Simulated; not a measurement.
# O9Sr4Pd6, PBE: a self-consistent calculation at fixed positions

Program: an electronic-structure code (development build), plane waves with its own PAW datasets. The system is an isolated atom, molecule or cluster in a periodic box.

## Input

Lengths are in Å, energies in eV and positions fractional. Keys for the starting density, mixing and convergence are left out.

```yaml
crystal:
  lattice:
    - [19.062148, 0.0, 0.0]
    - [0.0, 19.062148, 0.0]
    - [0.0, 0.0, 19.062148]
  atoms:
    - { symbol: O, position: [0.401643844, 0.5, 0.397898807] }
    - { symbol: Sr, position: [0.5, 0.412651835, 0.593222828] }
    - { symbol: O, position: [0.5, 0.325303671, 0.5] }
    - { symbol: Pd, position: [0.401643844, 0.325303671, 0.5], spin: 1 }
    - { symbol: O, position: [0.598356156, 0.5, 0.397898807] }
    - { symbol: Sr, position: [0.5, 0.412651835, 0.406777172] }
    - { symbol: Pd, position: [0.598356156, 0.325303671, 0.5], spin: 1 }
    - { symbol: O, position: [0.303287688, 0.5, 0.5] }
    - { symbol: O, position: [0.401643844, 0.5, 0.602101193] }
    - { symbol: Sr, position: [0.5, 0.587348165, 0.593222828] }
    - { symbol: O, position: [0.5, 0.5, 0.5] }
    - { symbol: Pd, position: [0.401643844, 0.5, 0.5], spin: 1 }
    - { symbol: Sr, position: [0.5, 0.587348165, 0.406777172] }
    - { symbol: O, position: [0.598356156, 0.5, 0.602101193] }
    - { symbol: O, position: [0.696712312, 0.5, 0.5] }
    - { symbol: Pd, position: [0.598356156, 0.5, 0.5], spin: 1 }
    - { symbol: O, position: [0.5, 0.674696329, 0.5] }
    - { symbol: Pd, position: [0.401643844, 0.674696329, 0.5], spin: 1 }
    - { symbol: Pd, position: [0.598356156, 0.674696329, 0.5], spin: 1 }
kpoints:
  mp_grid: { grid: [1, 1, 1], shift: [0.0, 0.0, 0.0] }
magnetization:
  spin_polarized: true
scf:
  occupations: { method: fermi_dirac, width: 0.0204 }
hamiltonian:
  pseudopotentials: { kind: paw }
  xc: pbe
basis:
  ecutwfc: 420
```

## Result

- Free energy: -61104.0234 eV per cell, -3216.0012 eV per atom (its zero depends on the PAW datasets)
- Energy extrapolated to zero smearing: -61103.9962 eV per cell
- Valence electrons: 202
- k-points at the start of the run: 1
- Spin: collinear

Electrons near each atom are the smooth valence density's integral over a sphere (radii in Å: O 0.95, Sr 1.40, Pd 1.40). The spheres may overlap, only waves up to 11 Å⁻¹ are summed, and the values aren't ionic charges. The spin moments are the program's own, from other spheres that don't overlap.

| Atom | Electrons | Spin moment, μB |
|---|---|---|
| O 1 | 5.56 | 0.19 |
| Sr 2 | 8.18 | 0.00 |
| O 3 | 5.75 | 0.16 |
| Pd 4 | 17.31 | 0.23 |
| O 5 | 5.56 | 0.19 |
| Sr 6 | 8.18 | 0.00 |
| Pd 7 | 17.31 | 0.23 |
| O 8 | 5.37 | 0.80 |
| O 9 | 5.56 | 0.19 |
| Sr 10 | 8.18 | 0.00 |
| O 11 | 5.90 | 0.10 |
| Pd 12 | 18.11 | 0.49 |
| Sr 13 | 8.18 | 0.00 |
| O 14 | 5.56 | 0.19 |
| O 15 | 5.37 | 0.80 |
| Pd 16 | 18.11 | 0.49 |
| O 17 | 5.75 | 0.16 |
| Pd 18 | 17.31 | 0.23 |
| Pd 19 | 17.31 | 0.23 |

Long-wave Fourier components of the smooth valence density, as its integral over the cell times exp(-iG·r), in electrons:

| h k l | d, Å | Re | Im |
|---|---|---|---|
| 0 0 1 | 19.062 | -188 | 0.00 |
| 0 1 0 | 19.062 | -149 | 0.00 |
| 1 0 0 | 19.062 | -167 | 0.00 |
| 0 1 1 | 13.479 | 137 | 0.00 |
| 0 1 -1 | 13.479 | 137 | 0.00 |
| 1 0 1 | 13.479 | 155 | 0.00 |
| 1 0 -1 | 13.479 | 155 | 0.00 |
| 1 1 0 | 13.479 | 121 | 0.00 |
| 1 -1 0 | 13.479 | 121 | 0.00 |
| 1 1 1 | 11.005 | -111 | 0.00 |
| 1 1 -1 | 11.005 | -111 | 0.00 |
| 1 -1 1 | 11.005 | -111 | 0.00 |
| 1 -1 -1 | 11.005 | -111 | 0.00 |
| 0 0 2 | 9.531 | 153 | 0.00 |

This state isn't known to be the ground state.
